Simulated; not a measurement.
# O2Zr2Br6, a composed functional: a self-consistent calculation at fixed positions

Program: an electronic-structure code (development build), plane waves with its own PAW datasets. The cell is a known structure type with other elements put in, at an estimated volume. It was generated, and needn't be a real material.

## Input

Lengths are in Å, energies in eV and positions fractional. Keys for the starting density, mixing and convergence are left out.

```yaml
crystal:
  lattice:
    - [0.0, 3.751932, 0.0]
    - [8.195417, -1.875966, 0.0]
    - [3.632036, 0.0, -8.285808]
  atoms:
    - { symbol: O, position: [0.731, 0.462, 0.579] }
    - { symbol: O, position: [0.269, 0.538, 0.421] }
    - { symbol: Zr, position: [0.196, 0.392, 0.6849] }
    - { symbol: Zr, position: [0.804, 0.608, 0.3151] }
    - { symbol: Br, position: [0.33, 0.66, 0.7505] }
    - { symbol: Br, position: [0.67, 0.34, 0.2495] }
    - { symbol: Br, position: [0.6169, 0.2338, 0.9341] }
    - { symbol: Br, position: [0.3831, 0.7662, 0.0659] }
    - { symbol: Br, position: [0.0479, 0.0958, 0.6497] }
    - { symbol: Br, position: [0.9521, 0.9042, 0.3503] }
kpoints:
  mp_grid: { grid: [5, 3, 2], shift: [0.5, 0.5, 0.0] }
magnetization:
  spin_polarized: false
scf:
  occupations: { method: fermi_dirac }
  lower_state_search: "off"
hamiltonian:
  pseudopotentials: { kind: paw }
  xc: { exchange: slater, correlation: lda }
basis:
  ecutwfc: 420
```

## Result

- Free energy: -25438.9321 eV per cell, -2543.8932 eV per atom (its zero depends on the PAW datasets)
- Energy extrapolated to zero smearing: -25438.7713 eV per cell
- Valence electrons: 78
- k-points at the start of the run: 16
- Spin: not polarised

Electrons near each atom are the smooth valence density's integral over a sphere (radii in Å: O 0.95, Zr 1.40, Br 1.40). The spheres may overlap, only waves up to 11 Å⁻¹ are summed, and the values aren't ionic charges.

| Atom | Electrons |
|---|---|
| O 1 | 5.71 |
| O 2 | 5.71 |
| Zr 3 | 10.22 |
| Zr 4 | 10.22 |
| Br 5 | 6.01 |
| Br 6 | 6.01 |
| Br 7 | 6.00 |
| Br 8 | 6.00 |
| Br 9 | 5.98 |
| Br 10 | 5.98 |

Long-wave Fourier components of the smooth valence density, as its integral over the cell times exp(-iG·r), in electrons:

| h k l | d, Å | Re | Im |
|---|---|---|---|
| 0 0 1 | 8.286 | -14.6 | 0.00 |
| 0 1 0 | 7.506 | -22.6 | 0.00 |
| 0 1 1 | 7.179 | 24.6 | 0.00 |
| 0 1 -1 | 4.702 | -0.46 | 0.00 |
| 0 1 2 | 4.464 | -1.53 | 0.00 |
| 0 0 2 | 4.143 | -10.5 | 0.00 |
| 0 2 1 | 4.091 | -19.9 | 0.00 |
| 0 2 0 | 3.753 | 3.84 | 0.00 |
| 1 0 0 | 3.640 | 1.48 | 0.00 |
| 1 -1 0 | 3.640 | 1.48 | 0.00 |
| 0 2 2 | 3.589 | 8.33 | 0.00 |
| 1 0 1 | 3.459 | 3.46 | 0.00 |
| 1 -1 -1 | 3.459 | 3.46 | 0.00 |
| 1 0 -1 | 3.219 | -20.4 | 0.00 |

This state isn't known to be the ground state.
